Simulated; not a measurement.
# S2TaRb, a composed functional: a self-consistent calculation at fixed positions

Program: an electronic-structure code (development build), plane waves with its own PAW datasets. The cell is a known structure type with other elements put in, at an estimated volume, with no exact symmetry. It was generated, and needn't be a real material.

## Input

Lengths are in Å, energies in eV and positions fractional. Keys for the starting density, mixing and convergence are left out.

```yaml
crystal:
  lattice:
    - [2.02660096, 3.50386484, 0.01929102]
    - [-2.02379837, 3.50224731, 0.00181622]
    - [-1.99332508, 1.18877654, 7.27607208]
  atoms:
    - { symbol: S, position: [0.234403, 0.525372, 0.706648] }
    - { symbol: S, position: [0.733323, 0.480752, 0.289369] }
    - { symbol: Ta, position: [0.507907, 0.968133, 0.526542] }
    - { symbol: Rb, position: [0.053974, 0.994148, 0.002698] }
kpoints:
  mp_grid: { grid: [5, 5, 3], shift: [0.0, 0.5, 0.5] }
magnetization:
  spin_polarized: false
scf:
  occupations: { method: fermi_dirac }
  lower_state_search: "off"
hamiltonian:
  pseudopotentials: { kind: paw }
  xc: { exchange: { slater: 0.72, rpw86: 0.28 }, correlation: lyp }
basis:
  ecutwfc: 420
```

## Result

- Free energy: -14622.3416 eV per cell, -3655.5854 eV per atom (its zero depends on the PAW datasets)
- Energy extrapolated to zero smearing: -14622.2970 eV per cell
- Valence electrons: 34
- k-points at the start of the run: 38
- Spin: not polarised

Electrons near each atom are the smooth valence density's integral over a sphere (radii in Å: S 1.32, Ta 1.40, Rb 1.40). The spheres may overlap, only waves up to 11 Å⁻¹ are summed, and the values aren't ionic charges.

| Atom | Electrons |
|---|---|
| S 1 | 5.31 |
| S 2 | 5.18 |
| Ta 3 | 10.73 |
| Rb 4 | 7.50 |

Long-wave Fourier components of the smooth valence density, as its integral over the cell times exp(-iG·r), in electrons:

| h k l | d, Å | Re | Im |
|---|---|---|---|
| 0 0 1 | 7.281 | -6.20 | 1.67 |
| 0 0 2 | 3.640 | 6.39 | -2.87 |
| 1 0 0 | 3.469 | -2.88 | -1.25 |
| 0 1 1 | 3.459 | -1.81 | -0.15 |
| 1 1 0 | 3.456 | -1.79 | -2.52 |
| 0 1 0 | 3.342 | 5.67 | 1.76 |
| 1 1 1 | 3.341 | 5.60 | -2.20 |
| 1 0 -1 | 3.329 | 5.70 | -1.17 |
| 1 0 1 | 2.965 | 15.0 | -2.24 |
| 0 1 2 | 2.944 | 15.0 | -0.80 |
| 1 1 -1 | 2.941 | 14.5 | 1.16 |
| 1 1 2 | 2.741 | -0.64 | 0.03 |
| 0 1 -1 | 2.740 | -0.04 | -1.96 |
| 1 0 -2 | 2.721 | 0.10 | -2.52 |

This state isn't known to be the ground state.
